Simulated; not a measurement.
# Cr2Hg3Si2, PBE: a self-consistent calculation at fixed positions

Program: an electronic-structure code (development build), plane waves with its own PAW datasets. The cell is a known structure type with other elements put in, at an estimated volume. It was generated, and needn't be a real material.

## Input

Lengths are in Å, energies in eV and positions fractional. Keys for the starting density, mixing and convergence are left out.

```yaml
crystal:
  lattice:
    - [0.0, 0.0, 4.60764]
    - [4.027658, 0.0, 0.0]
    - [2.013829, 9.18306, -2.30382]
  atoms:
    - { symbol: Cr, position: [0.4323, 0.0677, 0.8646] }
    - { symbol: Cr, position: [0.5677, 0.9323, 0.1354] }
    - { symbol: Hg, position: [0.1858, 0.8142, 0.3716] }
    - { symbol: Hg, position: [0.8142, 0.1858, 0.6284] }
    - { symbol: Hg, position: [0.0, 0.5, 0.0] }
    - { symbol: Si, position: [0.3563, 0.6437, 0.7126] }
    - { symbol: Si, position: [0.6437, 0.3563, 0.2874] }
kpoints:
  mp_grid: { grid: [4, 5, 2], shift: [0.0, 0.5, 0.5] }
magnetization:
  spin_polarized: false
scf:
  occupations: { method: fermi_dirac }
  lower_state_search: "off"
hamiltonian:
  pseudopotentials: { kind: paw }
  xc: pbe
basis:
  ecutwfc: 420
```

## Result

- Free energy: -49461.5455 eV per cell, -7065.9351 eV per atom (its zero depends on the PAW datasets)
- Energy extrapolated to zero smearing: -49461.4175 eV per cell
- Valence electrons: 96
- k-points at the start of the run: 20
- Spin: not polarised

Electrons near each atom are the smooth valence density's integral over a sphere (radii in Å: Cr 1.40, Hg 1.40, Si 1.40). The spheres may overlap, only waves up to 11 Å⁻¹ are summed, and the values aren't ionic charges.

| Atom | Electrons |
|---|---|
| Cr 1 | 13.11 |
| Cr 2 | 13.11 |
| Hg 3 | 18.44 |
| Hg 4 | 18.44 |
| Hg 5 | 18.41 |
| Si 6 | 3.06 |
| Si 7 | 3.06 |

Long-wave Fourier components of the smooth valence density, as its integral over the cell times exp(-iG·r), in electrons:

| h k l | d, Å | Re | Im |
|---|---|---|---|
| 0 0 1 | 9.183 | 8.68 | 0.00 |
| 0 0 2 | 4.591 | 7.62 | 0.00 |
| 1 0 0 | 4.469 | 4.79 | 0.00 |
| 1 0 -1 | 4.469 | 4.79 | 0.00 |
| 0 1 0 | 3.934 | 14.2 | 0.00 |
| 0 1 1 | 3.934 | 14.2 | 0.00 |
| 1 0 1 | 3.682 | -15.6 | 0.00 |
| 1 0 -2 | 3.682 | -15.6 | 0.00 |
| 0 1 2 | 3.365 | -30.9 | 0.00 |
| 0 1 -1 | 3.365 | -30.9 | 0.00 |
| 0 0 3 | 3.061 | 17.4 | 0.00 |
| 1 1 0 | 3.032 | -4.10 | 0.00 |
| 1 -1 -1 | 3.032 | -4.10 | 0.00 |
| 1 1 1 | 2.880 | -41.1 | 0.00 |

This state isn't known to be the ground state.
